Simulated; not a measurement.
# Se4Pd2P10, r2SCAN: a self-consistent calculation at fixed positions

Program: an electronic-structure code (development build), plane waves with its own PAW datasets. The cell is a known structure type with other elements put in, at an estimated volume. It was generated, and needn't be a real material.

## Input

Lengths are in Å, energies in eV and positions fractional. Keys for the starting density, mixing and convergence are left out.

```yaml
crystal:
  lattice:
    - [0.0, 6.371627, 0.0]
    - [7.001672, -3.185813, 0.0]
    - [2.540477, 0.0, -7.865446]
  atoms:
    - { symbol: Se, position: [0.45063, 0.72288, 0.3207] }
    - { symbol: Se, position: [0.72775, 0.27712, 0.1793] }
    - { symbol: Se, position: [0.54937, 0.27712, 0.6793] }
    - { symbol: Se, position: [0.27225, 0.72288, 0.8207] }
    - { symbol: Pd, position: [0.0, 0.0, 0.5] }
    - { symbol: Pd, position: [0.0, 0.0, 0.0] }
    - { symbol: P, position: [0.6414, 0.7428, 0.5029] }
    - { symbol: P, position: [0.8986, 0.2572, 0.9971] }
    - { symbol: P, position: [0.3586, 0.2572, 0.4971] }
    - { symbol: P, position: [0.1014, 0.7428, 0.0029] }
    - { symbol: P, position: [0.4484, 0.0, 0.25] }
    - { symbol: P, position: [0.5516, 0.0, 0.75] }
    - { symbol: P, position: [0.6422, 0.742, 0.1313] }
    - { symbol: P, position: [0.9002, 0.258, 0.3687] }
    - { symbol: P, position: [0.3578, 0.258, 0.8687] }
    - { symbol: P, position: [0.0998, 0.742, 0.6313] }
kpoints:
  mp_grid: { grid: [3, 3, 3], shift: [0.0, 0.5, 0.5] }
magnetization:
  spin_polarized: false
scf:
  occupations: { method: fermi_dirac }
  lower_state_search: "off"
hamiltonian:
  pseudopotentials: { kind: paw }
  xc: r2scan
basis:
  ecutwfc: 500
```

## Result

- Free energy: -43451.5456 eV per cell, -2715.7216 eV per atom (its zero depends on the PAW datasets)
- Energy extrapolated to zero smearing: -43451.4070 eV per cell
- Valence electrons: 150
- k-points at the start of the run: 10
- Spin: not polarised

Electrons near each atom are the smooth valence density's integral over a sphere (radii in Å: Se 1.40, Pd 1.40, P 1.39). The spheres may overlap, only waves up to 11 Å⁻¹ are summed, and the values aren't ionic charges.

| Atom | Electrons |
|---|---|
| Se 1 | 16.22 |
| Se 2 | 16.22 |
| Se 3 | 16.22 |
| Se 4 | 16.22 |
| Pd 5 | 17.61 |
| Pd 6 | 17.61 |
| P 7 | 5.01 |
| P 8 | 5.01 |
| P 9 | 5.01 |
| P 10 | 5.01 |
| P 11 | 5.02 |
| P 12 | 5.02 |
| P 13 | 5.05 |
| P 14 | 5.05 |
| P 15 | 5.05 |
| P 16 | 5.05 |

Long-wave Fourier components of the smooth valence density, as its integral over the cell times exp(-iG·r), in electrons:

| h k l | d, Å | Re | Im |
|---|---|---|---|
| 0 1 0 | 6.663 | 29.2 | 0.00 |
| 1 -1 0 | 5.748 | -3.46 | 0.00 |
| 1 0 0 | 5.748 | -3.46 | 0.00 |
| 1 0 1 | 4.965 | 33.7 | 0.00 |
| 1 -1 -1 | 4.965 | -33.7 | 0.00 |
| 1 0 -1 | 4.373 | -8.24 | 0.00 |
| 1 -1 1 | 4.373 | 8.24 | 0.00 |
| 0 1 2 | 3.961 | 0.27 | 0.00 |
| 0 0 2 | 3.933 | 0.81 | 0.00 |
| 1 1 1 | 3.679 | -19.2 | 0.00 |
| 1 -2 -1 | 3.679 | 19.2 | 0.00 |
| 1 1 0 | 3.644 | 55.2 | 0.00 |
| 1 -2 0 | 3.644 | 55.2 | 0.00 |
| 1 0 2 | 3.467 | 71.1 | 0.00 |

This state isn't known to be the ground state.
